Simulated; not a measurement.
# Pt5Sr, PBE: a self-consistent calculation at fixed positions

Program: an electronic-structure code (development build), plane waves with its own PAW datasets. The cell matches entry 1523823 of the Crystallography Open Database, at 1.024 times its volume per atom.

## Input

Lengths are in Å, energies in eV and positions fractional. Keys for the starting density, mixing and convergence are left out.

```yaml
crystal:
  lattice:
    - [5.440689, 0.0, 0.0]
    - [-2.720344, 4.711775, 0.0]
    - [0.0, 0.0, 4.399327]
  atoms:
    - { symbol: Pt, position: [0.5, 0.0, 0.5] }
    - { symbol: Pt, position: [0.5, 0.5, 0.5] }
    - { symbol: Pt, position: [0.0, 0.5, 0.5] }
    - { symbol: Pt, position: [0.3333, 0.6667, 0.0] }
    - { symbol: Pt, position: [0.6666, 0.3333, 0.0] }
    - { symbol: Sr, position: [0.0, 0.0, 0.0] }
kpoints:
  mp_grid: { grid: [4, 4, 4], shift: [0.0, 0.0, 0.5] }
magnetization:
  spin_polarized: false
scf:
  occupations: { method: fermi_dirac }
  lower_state_search: "off"
hamiltonian:
  pseudopotentials: { kind: paw }
  xc: pbe
basis:
  ecutwfc: 420
```

## Result

- Free energy: -66162.6055 eV per cell, -11027.1009 eV per atom (its zero depends on the PAW datasets)
- Energy extrapolated to zero smearing: -66162.5498 eV per cell
- Valence electrons: 100
- k-points at the start of the run: 14
- Spin: not polarised

Electrons near each atom are the smooth valence density's integral over a sphere (radii in Å: Pt 1.40, Sr 1.40). The spheres may overlap, only waves up to 11 Å⁻¹ are summed, and the values aren't ionic charges.

| Atom | Electrons |
|---|---|
| Pt 1 | 17.07 |
| Pt 2 | 17.07 |
| Pt 3 | 17.07 |
| Pt 4 | 17.05 |
| Pt 5 | 17.05 |
| Sr 6 | 8.09 |

Long-wave Fourier components of the smooth valence density, as its integral over the cell times exp(-iG·r), in electrons:

| h k l | d, Å | Re | Im |
|---|---|---|---|
| 0 1 0 | 4.712 | -22.0 | 0.00 |
| 1 0 0 | 4.712 | -22.0 | 0.00 |
| 1 -1 0 | 4.712 | -22.0 | 0.00 |
| 0 0 1 | 4.399 | -7.30 | 0.00 |
| 0 1 1 | 3.216 | 4.97 | 0.00 |
| 0 1 -1 | 3.216 | 4.97 | 0.00 |
| 1 0 1 | 3.216 | 4.96 | 0.00 |
| 1 0 -1 | 3.216 | 4.96 | 0.00 |
| 1 -1 1 | 3.216 | 4.96 | 0.00 |
| 1 -1 -1 | 3.216 | 4.96 | 0.00 |
| 1 1 0 | 2.720 | 13.6 | 0.01 |
| 1 -2 0 | 2.720 | 13.6 | 0.01 |
| 2 -1 0 | 2.720 | 13.6 | 0.01 |
| 0 2 0 | 2.356 | 19.6 | 0.00 |

This state isn't known to be the ground state.
